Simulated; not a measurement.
# Zn4Sr2Sb4, r2SCAN: a self-consistent calculation at fixed positions

Program: an electronic-structure code (development build), plane waves with its own PAW datasets. The cell is strained, with displaced atoms. It was generated, and needn't be a real material.

## Input

Lengths are in Å, energies in eV and positions fractional. Keys for the starting density, mixing and convergence are left out.

```yaml
crystal:
  lattice:
    - [6.890817, 4.108964, 0.022691]
    - [-2.188407, 3.92098, 0.044049]
    - [2.332894, 4.091614, 7.683367]
  atoms:
    - { symbol: Zn, position: [0.346198, 0.697098, 0.624281] }
    - { symbol: Zn, position: [0.889406, 0.193771, 0.603261] }
    - { symbol: Zn, position: [0.149696, 0.824492, 0.366402] }
    - { symbol: Zn, position: [0.666332, 0.335359, 0.367694] }
    - { symbol: Sr, position: [0.025918, 0.000498, 0.006547] }
    - { symbol: Sr, position: [0.480862, 0.507007, 0.020585] }
    - { symbol: Sb, position: [0.03507, 0.334513, 0.289106] }
    - { symbol: Sb, position: [0.541737, 0.87195, 0.265411] }
    - { symbol: Sb, position: [0.456174, 0.1101, 0.722553] }
    - { symbol: Sb, position: [0.965511, 0.592073, 0.735099] }
kpoints:
  mp_grid: { grid: [3, 4, 3], shift: [0.5, 0.0, 0.5] }
magnetization:
  spin_polarized: false
scf:
  occupations: { method: fermi_dirac, width: 0.0894 }
  lower_state_search: "off"
hamiltonian:
  pseudopotentials: { kind: paw }
  xc: r2scan
basis:
  ecutwfc: 500
```

## Result

- Free energy: -46414.4443 eV per cell, -4641.4444 eV per atom (its zero depends on the PAW datasets)
- Energy extrapolated to zero smearing: -46414.4366 eV per cell
- Valence electrons: 128
- k-points at the start of the run: 19
- Spin: not polarised

Electrons near each atom are the smooth valence density's integral over a sphere (radii in Å: Zn 1.40, Sr 1.40, Sb 1.40). The spheres may overlap, only waves up to 11 Å⁻¹ are summed, and the values aren't ionic charges.

| Atom | Electrons |
|---|---|
| Zn 1 | 11.17 |
| Zn 2 | 11.27 |
| Zn 3 | 11.22 |
| Zn 4 | 11.13 |
| Sr 5 | 8.02 |
| Sr 6 | 8.01 |
| Sb 7 | 13.43 |
| Sb 8 | 13.24 |
| Sb 9 | 13.28 |
| Sb 10 | 13.25 |

Long-wave Fourier components of the smooth valence density, as its integral over the cell times exp(-iG·r), in electrons:

| h k l | d, Å | Re | Im |
|---|---|---|---|
| 0 0 1 | 7.649 | -23.2 | -3.09 |
| 1 0 1 | 7.118 | -0.12 | 0.00 |
| 1 0 0 | 7.087 | 3.39 | -3.95 |
| 0 1 1 | 4.329 | -0.96 | 0.77 |
| 1 0 2 | 4.313 | -0.52 | 4.80 |
| 1 0 -1 | 4.293 | -6.68 | -1.85 |
| 0 1 0 | 4.284 | 1.01 | -2.00 |
| 2 0 1 | 4.010 | -33.2 | 0.95 |
| 1 1 1 | 3.965 | -24.4 | -1.66 |
| 1 -1 0 | 3.869 | -28.2 | 3.03 |
| 0 0 2 | 3.824 | -28.2 | -0.30 |
| 2 0 2 | 3.559 | 17.1 | -2.74 |
| 1 1 2 | 3.549 | 42.2 | 2.14 |
| 2 0 0 | 3.544 | 37.3 | 0.61 |

This state isn't known to be the ground state.
